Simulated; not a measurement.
# GeMn3N, r2SCAN: a self-consistent calculation at fixed positions

Program: an electronic-structure code (development build), plane waves with its own PAW datasets. The cell is a known structure type with other elements put in, then strained and with its atoms displaced. It was generated, and needn't be a real material.

## Input

Lengths are in Å, energies in eV and positions fractional. Keys for the starting density, mixing and convergence are left out.

```yaml
crystal:
  lattice:
    - [3.906144, 0.017681, -0.004531]
    - [0.017681, 3.99956, 0.085066]
    - [-0.004531, 0.085066, 3.685487]
  atoms:
    - { symbol: Ge, position: [0.017392, 0.053892, 0.969339] }
    - { symbol: Mn, position: [0.980959, 0.505475, 0.538608] }
    - { symbol: Mn, position: [0.519739, 0.021613, 0.546121] }
    - { symbol: Mn, position: [0.509183, 0.53694, 0.015024] }
    - { symbol: "N", position: [0.478067, 0.550761, 0.49184] }
kpoints:
  mp_grid: { grid: [5, 5, 5], shift: [0.0, 0.0, 0.0] }
magnetization:
  spin_polarized: false
scf:
  occupations: { method: fermi_dirac }
  lower_state_search: "off"
hamiltonian:
  pseudopotentials: { kind: paw }
  xc: r2scan
basis:
  ecutwfc: 500
```

## Result

- Free energy: -16398.2881 eV per cell, -3279.6576 eV per atom (its zero depends on the PAW datasets)
- Energy extrapolated to zero smearing: -16398.1618 eV per cell
- Valence electrons: 64
- k-points at the start of the run: 63
- Spin: not polarised

Electrons near each atom are the smooth valence density's integral over a sphere (radii in Å: Ge 1.40, Mn 1.40, N 1.02). The spheres may overlap, only waves up to 11 Å⁻¹ are summed, and the values aren't ionic charges.

| Atom | Electrons |
|---|---|
| Ge 1 | 13.15 |
| Mn 2 | 15.09 |
| Mn 3 | 15.02 |
| Mn 4 | 15.44 |
| N 5 | 5.27 |

Long-wave Fourier components of the smooth valence density, as the integral over the cell of the density times exp(-iG·r), in electrons:

| h k l | d, Å | Re | Im |
|---|---|---|---|
| 0 1 0 | 3.996 | -5.08 | -0.92 |
| 1 0 0 | 3.906 | -4.81 | 1.89 |
| 0 0 1 | 3.683 | -4.07 | 6.95 |
| 1 1 0 | 2.806 | 1.37 | -5.79 |
| 1 -1 0 | 2.781 | 1.77 | 3.62 |
| 0 1 1 | 2.770 | 3.23 | 2.44 |
| 1 0 -1 | 2.683 | 2.42 | -4.66 |
| 1 0 1 | 2.676 | 1.59 | 0.10 |
| 0 1 -1 | 2.650 | 0.83 | -3.83 |
| 1 1 1 | 2.264 | 28.6 | -10.6 |
| 1 -1 -1 | 2.255 | 29.5 | 7.27 |
| 1 1 -1 | 2.201 | 27.9 | -2.78 |
| 1 -1 1 | 2.185 | 29.1 | -0.34 |
| 0 2 0 | 1.998 | 28.7 | -11.7 |

This state isn't known to be the ground state. Spin polarisation was switched off, and a magnetic state may lie much lower.
